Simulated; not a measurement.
# Li2Ta2O6, r2SCAN: a self-consistent calculation at fixed positions

Program: an electronic-structure code (development build), plane waves with its own PAW datasets. The cell is disordered. It was generated, and needn't be a real material.

## Input

Lengths are in Å, energies in eV and positions fractional. Keys for the starting density, mixing and convergence are left out.

```yaml
crystal:
  lattice:
    - [4.680657, 0.149459, 0.032738]
    - [1.008287, 5.234477, 0.567709]
    - [-0.332516, -0.009128, 4.370657]
  atoms:
    - { symbol: Li, position: [0.81467, 0.53677, 0.463531] }
    - { symbol: Li, position: [0.25107, 0.640691, 0.248671] }
    - { symbol: Ta, position: [0.989037, 0.237805, 0.00973] }
    - { symbol: Ta, position: [0.435545, 0.950154, 0.636275] }
    - { symbol: O, position: [0.536036, 0.294542, 0.228931] }
    - { symbol: O, position: [0.947366, 0.753465, 0.870886] }
    - { symbol: O, position: [0.480641, 0.018392, 0.130532] }
    - { symbol: O, position: [0.500198, 0.374495, 0.660275] }
    - { symbol: O, position: [0.933093, 0.0048, 0.508361] }
    - { symbol: O, position: [0.834479, 0.872829, 0.19765] }
kpoints:
  mp_grid: { grid: [4, 4, 4], shift: [0.0, 0.0, 0.0] }
magnetization:
  spin_polarized: false
scf:
  occupations: { method: fermi_dirac }
  lower_state_search: "off"
hamiltonian:
  pseudopotentials: { kind: paw }
  xc: r2scan
basis:
  ecutwfc: 500
```

## Result

- Free energy: -23693.1415 eV per cell, -2369.3141 eV per atom (its zero depends on the PAW datasets)
- Energy extrapolated to zero smearing: -23693.0595 eV per cell
- Valence electrons: 68
- k-points at the start of the run: 36
- Spin: not polarised

Electrons near each atom are the smooth valence density's integral over a sphere (radii in Å: Li 1.40, Ta 1.40, O 0.95). The spheres may overlap, only waves up to 11 Å⁻¹ are summed, and the values aren't ionic charges.

| Atom | Electrons |
|---|---|
| Li 1 | 3.18 |
| Li 2 | 3.25 |
| Ta 3 | 10.78 |
| Ta 4 | 10.86 |
| O 5 | 5.56 |
| O 6 | 5.55 |
| O 7 | 5.70 |
| O 8 | 5.51 |
| O 9 | 5.58 |
| O 10 | 5.66 |

Long-wave Fourier components of the smooth valence density, as the integral over the cell of the density times exp(-iG·r), in electrons:

| h k l | d, Å | Re | Im |
|---|---|---|---|
| 0 1 0 | 5.199 | 15.5 | -5.11 |
| 1 0 0 | 4.550 | -1.54 | 5.61 |
| 0 0 1 | 4.348 | 2.36 | -1.77 |
| 1 1 0 | 3.890 | -1.75 | 5.26 |
| 0 1 1 | 3.527 | -3.83 | -4.61 |
| 1 0 -1 | 3.297 | 5.14 | 1.17 |
| 0 1 -1 | 3.172 | 1.77 | -2.66 |
| 1 -1 0 | 3.093 | 0.81 | -4.75 |
| 1 0 1 | 3.009 | 11.6 | 0.22 |
| 1 1 1 | 2.903 | 0.95 | -1.51 |
| 1 1 -1 | 2.896 | -9.81 | 0.16 |
| 1 -1 -1 | 2.685 | -4.56 | 3.87 |
| 0 2 0 | 2.600 | 0.63 | 8.83 |
| 1 2 0 | 2.517 | -12.8 | -8.72 |

This state isn't known to be the ground state.
